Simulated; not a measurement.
# Eu2N2, PBE: a self-consistent calculation at fixed positions

Program: an electronic-structure code (development build), plane waves with its own PAW datasets. The cell matches entry 9008631 of the Crystallography Open Database, at 1.047 times its volume per atom.

## Input

Lengths are in Å, energies in eV and positions fractional. Keys for the starting density, mixing and convergence are left out.

```yaml
crystal:
  lattice:
    - [2.54590353, 5.09180707, 2.54590353]
    - [2.54590353, 0.0, 2.54590353]
    - [-2.54590353, 0.0, 2.54590353]
  atoms:
    - { symbol: Eu, position: [0.0, 0.0, 0.0], spin: 7, spin_axis: [-0.70711, 0.0, 0.70711] }
    - { symbol: Eu, position: [0.5, 0.0, 0.5], spin: 7, spin_axis: [-0.70711, 0.0, 0.70711] }
    - { symbol: "N", position: [0.0, 0.5, 0.5] }
    - { symbol: "N", position: [0.5, 0.5, 0.0] }
kpoints:
  mp_grid: { grid: [4, 6, 5], shift: [0.5, 0.0, 0.5] }
magnetization:
  noncollinear: true
  spin_orbit: false
scf:
  occupations: { method: fermi_dirac }
hamiltonian:
  pseudopotentials: { kind: paw }
  xc: pbe
basis:
  ecutwfc: 420
```

## Result

- Free energy: -18304.9072 eV per cell, -4576.2268 eV per atom (its zero depends on the PAW datasets)
- Energy extrapolated to zero smearing: -18304.7979 eV per cell
- Valence electrons: 44
- k-points at the start of the run: 36
- Spin: spinor wavefunctions
- Total spin moment of the cell: about (-8.5, 0.0, 8.5) μB

Electrons near each atom are the smooth valence density's integral over a sphere (radii in Å: Eu 1.40, N 1.02). The spheres may overlap, only waves up to 11 Å⁻¹ are summed, and the values aren't ionic charges. The spin moments are the program's own, under a smooth weight round each atom that overlaps its neighbours', so an atom can show some of a neighbour's spin and they needn't add up to the total.

| Atom | Electrons | Spin moment (x, y, z), μB |
|---|---|---|
| Eu 1 | 14.81 | -4.23, 0.00, 4.23 |
| Eu 2 | 14.81 | -4.23, 0.00, 4.23 |
| N 3 | 4.72 | 0.19, 0.00, -0.19 |
| N 4 | 4.72 | 0.19, 0.00, -0.19 |

Long-wave Fourier components of the smooth valence density, as its integral over the cell times exp(-iG·r), in electrons:

| h k l | d, Å | Re | Im |
|---|---|---|---|
| 0 1 0 | 2.940 | 12.1 | 0.00 |
| 1 0 1 | 2.940 | 12.1 | 0.00 |
| 1 0 -1 | 2.940 | 12.1 | 0.00 |
| 2 1 0 | 2.940 | 12.1 | 0.00 |
| 2 0 0 | 2.546 | 22.3 | 0.00 |
| 1 1 1 | 2.546 | 22.3 | 0.00 |
| 1 1 -1 | 2.546 | 22.3 | 0.00 |
| 1 -1 1 | 1.800 | 12.9 | 0.00 |
| 1 -1 -1 | 1.800 | 12.9 | 0.00 |
| 3 1 -1 | 1.800 | 12.9 | 0.00 |
| 3 1 1 | 1.800 | 12.9 | 0.00 |
| 0 0 2 | 1.800 | 12.9 | 0.00 |
| 2 2 0 | 1.800 | 12.9 | 0.00 |
| 2 -1 0 | 1.535 | 4.74 | 0.00 |

This state isn't known to be the ground state.
